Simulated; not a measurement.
# KSmS2, PBE: a self-consistent calculation at fixed positions

Program: an electronic-structure code (development build), plane waves with its own PAW datasets. The cell is strained, with displaced atoms. It was generated, and needn't be a real material.

## Input

Lengths are in Å, energies in eV and positions fractional. Keys for the starting density, mixing and convergence are left out.

```yaml
crystal:
  lattice:
    - [1.978678, 3.537815, -0.002517]
    - [-2.194549, 3.662448, -0.042712]
    - [0.143181, -2.446359, 7.256995]
  atoms:
    - { symbol: K, position: [0.06865, 0.931724, 0.004734] }
    - { symbol: Sm, position: [0.525942, 0.486208, 0.512736] }
    - { symbol: S, position: [0.168191, 0.316383, 0.723714] }
    - { symbol: S, position: [0.754028, 0.799731, 0.286115] }
kpoints:
  mp_grid: { grid: [5, 5, 3], shift: [0.5, 0.0, 0.0] }
magnetization:
  spin_polarized: true
scf:
  occupations: { method: methfessel_paxton, width: 0.0289 }
hamiltonian:
  pseudopotentials: { kind: paw }
  xc: pbe
basis:
  ecutwfc: 420
```

## Result

- Free energy: -11592.6912 eV per cell, -2898.1728 eV per atom (its zero depends on the PAW datasets)
- Energy extrapolated to zero smearing: -11592.6912 eV per cell
- Valence electrons: 37
- k-points at the start of the run: 38
- Spin: collinear
- Total spin moment of the cell: about 5.0 μB

Electrons near each atom are the smooth valence density's integral over a sphere (radii in Å: K 1.40, Sm 1.40, S 1.32). The spheres may overlap, only waves up to 11 Å⁻¹ are summed, and the values aren't ionic charges. The spin moments are the program's own, from other spheres that don't overlap.

| Atom | Electrons | Spin moment, μB |
|---|---|---|
| K 1 | 7.90 | -0.01 |
| Sm 2 | 13.67 | 5.16 |
| S 3 | 5.40 | -0.12 |
| S 4 | 5.32 | -0.15 |

Long-wave Fourier components of the smooth valence density, as its integral over the cell times exp(-iG·r), in electrons:

| h k l | d, Å | Re | Im |
|---|---|---|---|
| 0 0 1 | 7.240 | -8.13 | 0.92 |
| 0 1 0 | 3.636 | -5.11 | 1.68 |
| 0 0 2 | 3.620 | 9.33 | -1.57 |
| 1 1 -1 | 3.554 | -4.34 | 0.14 |
| 0 1 -1 | 3.529 | 8.69 | 6.43 |
| 1 0 0 | 3.476 | -2.70 | -0.34 |
| 1 1 0 | 3.401 | 8.92 | 0.02 |
| 1 0 -1 | 3.335 | 8.50 | -4.72 |
| 0 1 1 | 3.027 | 18.5 | -0.09 |
| 1 1 -2 | 3.014 | 19.1 | 0.69 |
| 1 0 1 | 2.965 | 17.4 | -3.24 |
| 0 1 -2 | 2.850 | -1.71 | -0.42 |
| 1 1 1 | 2.754 | -1.38 | 0.79 |
| 1 0 -2 | 2.719 | -3.06 | -1.45 |

This state isn't known to be the ground state. An open f shell has many self-consistent states, and a run often ends in a higher one.
